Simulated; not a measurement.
# Rb2F8Ba2, PBE: a self-consistent calculation at fixed positions

Program: an electronic-structure code (development build), plane waves with its own PAW datasets. The cell is a slab in vacuum. It was generated, and needn't be a real material.

## Input

Lengths are in Å, energies in eV and positions fractional. Keys for the starting density, mixing and convergence are left out.

```yaml
crystal:
  lattice:
    - [6.535171, 0.0, 0.0]
    - [3.352831, 7.393389, 0.0]
    - [0.0, 0.0, 21.78008197]
  atoms:
    - { symbol: Rb, position: [0.088915, 0.887123, 0.59946932] }
    - { symbol: Rb, position: [0.675852, 0.67384, 0.46734772] }
    - { symbol: F, position: [0.204005, 0.944464, 0.47731292] }
    - { symbol: F, position: [0.293939, 0.172378, 0.60973517] }
    - { symbol: F, position: [0.94665, 0.80278, 0.39026483] }
    - { symbol: F, position: [0.668012, 0.020435, 0.52078146] }
    - { symbol: F, position: [0.474437, 0.389755, 0.45587544] }
    - { symbol: F, position: [0.558915, 0.617317, 0.59353353] }
    - { symbol: F, position: [0.087875, 0.53705, 0.54419086] }
    - { symbol: F, position: [0.007039, 0.313725, 0.40905818] }
    - { symbol: Ba, position: [0.982985, 0.055063, 0.40191904] }
    - { symbol: Ba, position: [0.385582, 0.285862, 0.53451242] }
kpoints:
  mp_grid: { grid: [3, 3, 1], shift: [0.0, 0.0, 0.0] }
magnetization:
  spin_polarized: false
scf:
  occupations: { method: methfessel_paxton, width: 0.068 }
  lower_state_search: "off"
hamiltonian:
  pseudopotentials: { kind: paw }
  xc: pbe
efield:
  axis: 3
  dipole_correction: true
basis:
  ecutwfc: 420
```

## Result

- Free energy: -24906.5953 eV per cell, -2075.5496 eV per atom (its zero depends on the PAW datasets)
- Energy extrapolated to zero smearing: -24906.5923 eV per cell
- Valence electrons: 94
- k-points at the start of the run: 5
- Spin: not polarised

Electrons near each atom are the smooth valence density's integral over a sphere (radii in Å: Rb 1.40, F 0.96, Ba 1.40). The spheres may overlap, only waves up to 11 Å⁻¹ are summed, and the values aren't ionic charges.

| Atom | Electrons |
|---|---|
| Rb 1 | 7.43 |
| Rb 2 | 7.44 |
| F 3 | 6.73 |
| F 4 | 6.65 |
| F 5 | 6.65 |
| F 6 | 6.66 |
| F 7 | 6.65 |
| F 8 | 6.53 |
| F 9 | 6.64 |
| F 10 | 6.65 |
| Ba 11 | 7.67 |
| Ba 12 | 7.76 |

Long-wave Fourier components of the smooth valence density, as its integral over the cell times exp(-iG·r), in electrons:

| h k l | d, Å | Re | Im |
|---|---|---|---|
| 0 0 1 | 21.780 | -83.0 | -0.12 |
| 0 0 2 | 10.890 | 54.9 | 0.20 |
| 0 1 0 | 7.393 | 6.67 | -1.24 |
| 0 0 3 | 7.260 | -21.0 | -0.31 |
| 0 1 1 | 7.001 | -5.27 | -0.37 |
| 0 1 -1 | 7.001 | -4.19 | 3.12 |
| 0 1 2 | 6.117 | 1.41 | 1.18 |
| 0 1 -2 | 6.117 | -1.01 | -4.43 |
| 1 1 0 | 6.003 | 0.86 | 3.82 |
| 1 0 0 | 5.952 | 7.24 | -8.69 |
| 1 1 1 | 5.787 | -0.07 | -8.44 |
| 1 1 -1 | 5.787 | 0.21 | -0.04 |
| 1 0 1 | 5.741 | 3.84 | -3.61 |
| 1 0 -1 | 5.741 | -11.8 | 18.2 |

This state isn't known to be the ground state.
